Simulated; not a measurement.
# Ru3Os, PBE: a self-consistent calculation at fixed positions

Program: an electronic-structure code (development build), plane waves with its own PAW datasets. The cell is a known structure type with other elements put in, at an estimated volume. It was generated, and needn't be a real material.

## Input

Lengths are in Å, energies in eV and positions fractional. Keys for the starting density, mixing and convergence are left out.

```yaml
crystal:
  lattice:
    - [3.895519, 0.0, 0.0]
    - [0.0, 3.895519, 0.0]
    - [0.0, 0.0, 3.895519]
  atoms:
    - { symbol: Ru, position: [0.0, 0.5, 0.5] }
    - { symbol: Ru, position: [0.5, 0.0, 0.5] }
    - { symbol: Ru, position: [0.5, 0.5, 0.0] }
    - { symbol: Os, position: [0.0, 0.0, 0.0] }
kpoints:
  mp_grid: { grid: [5, 5, 5], shift: [0.0, 0.0, 0.0] }
magnetization:
  spin_polarized: false
scf:
  occupations: { method: gaussian, width: 0.0117 }
  lower_state_search: "off"
hamiltonian:
  pseudopotentials: { kind: paw }
  xc: pbe
basis:
  ecutwfc: 420
```

## Result

- Free energy: -29019.8202 eV per cell, -7254.9550 eV per atom (its zero depends on the PAW datasets)
- Energy extrapolated to zero smearing: -29019.8189 eV per cell
- Valence electrons: 64
- k-points at the start of the run: 10
- Spin: not polarised

Electrons near each atom are the smooth valence density's integral over a sphere (radii in Å: Ru 1.40, Os 1.40). The spheres may overlap, only waves up to 11 Å⁻¹ are summed, and the values aren't ionic charges.

| Atom | Electrons |
|---|---|
| Ru 1 | 15.22 |
| Ru 2 | 15.22 |
| Ru 3 | 15.22 |
| Os 4 | 14.83 |

Long-wave Fourier components of the smooth valence density, as its integral over the cell times exp(-iG·r), in electrons:

| h k l | d, Å | Re | Im |
|---|---|---|---|
| 0 0 1 | 3.896 | -0.45 | 0.00 |
| 0 1 0 | 3.896 | -0.45 | 0.00 |
| 1 0 0 | 3.896 | -0.45 | 0.00 |
| 0 1 1 | 2.755 | -0.62 | 0.00 |
| 0 1 -1 | 2.755 | -0.62 | 0.00 |
| 1 0 1 | 2.755 | -0.62 | 0.00 |
| 1 0 -1 | 2.755 | -0.62 | 0.00 |
| 1 1 0 | 2.755 | -0.62 | 0.00 |
| 1 -1 0 | 2.755 | -0.62 | 0.00 |
| 1 1 1 | 2.249 | 26.7 | 0.00 |
| 1 1 -1 | 2.249 | 26.7 | 0.00 |
| 1 -1 1 | 2.249 | 26.7 | 0.00 |
| 1 -1 -1 | 2.249 | 26.7 | 0.00 |
| 0 0 2 | 1.948 | 21.2 | 0.00 |

This state isn't known to be the ground state.
